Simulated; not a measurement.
# PtRh4, r2SCAN: a self-consistent calculation at fixed positions

Program: an electronic-structure code (development build), plane waves with its own PAW datasets. The cell is a known structure type with other elements put in, at an estimated volume. It was generated, and needn't be a real material.

## Input

Lengths are in Å, energies in eV and positions fractional. Keys for the starting density, mixing and convergence are left out.

```yaml
crystal:
  lattice:
    - [-2.562796, 2.562796, 2.562796]
    - [2.562796, -2.562796, 2.562796]
    - [2.562796, 2.562796, -2.562796]
  atoms:
    - { symbol: Pt, position: [0.0, 0.0, 0.0] }
    - { symbol: Rh, position: [0.5, 0.5, 0.5] }
    - { symbol: Rh, position: [0.5, 0.0, 0.0] }
    - { symbol: Rh, position: [0.0, 0.0, 0.5] }
    - { symbol: Rh, position: [0.0, 0.5, 0.0] }
kpoints:
  mp_grid: { grid: [5, 5, 5], shift: [0.0, 0.0, 0.0] }
magnetization:
  spin_polarized: false
scf:
  occupations: { method: fermi_dirac }
  lower_state_search: "off"
hamiltonian:
  pseudopotentials: { kind: paw }
  xc: r2scan
basis:
  ecutwfc: 500
```

## Result

- Free energy: -38186.4442 eV per cell, -7637.2888 eV per atom (its zero depends on the PAW datasets)
- Energy extrapolated to zero smearing: -38186.3319 eV per cell
- Valence electrons: 86
- k-points at the start of the run: 10
- Spin: not polarised

Electrons near each atom are the smooth valence density's integral over a sphere (radii in Å: Pt 1.40, Rh 1.40). The spheres may overlap, only waves up to 11 Å⁻¹ are summed, and the values aren't ionic charges.

| Atom | Electrons |
|---|---|
| Pt 1 | 19.27 |
| Rh 2 | 17.19 |
| Rh 3 | 17.19 |
| Rh 4 | 17.19 |
| Rh 5 | 17.19 |

Long-wave Fourier components of the smooth valence density, as its integral over the cell times exp(-iG·r), in electrons:

| h k l | d, Å | Re | Im |
|---|---|---|---|
| 0 0 1 | 3.624 | 12.5 | 0.00 |
| 0 1 0 | 3.624 | 12.5 | 0.00 |
| 0 1 -1 | 3.624 | 12.5 | 0.00 |
| 1 0 0 | 3.624 | 12.5 | 0.00 |
| 1 0 -1 | 3.624 | 12.5 | 0.00 |
| 1 -1 0 | 3.624 | 12.5 | 0.00 |
| 1 1 -1 | 2.563 | -27.7 | 0.00 |
| 1 -1 1 | 2.563 | -27.7 | 0.00 |
| 1 -1 -1 | 2.563 | -27.7 | 0.00 |
| 1 1 0 | 2.092 | 6.89 | 0.00 |
| 0 1 1 | 2.092 | 6.89 | 0.00 |
| 0 1 -2 | 2.092 | 6.89 | 0.00 |
| 0 2 -1 | 2.092 | 6.89 | 0.00 |
| 1 0 1 | 2.092 | 6.89 | 0.00 |

This state isn't known to be the ground state.
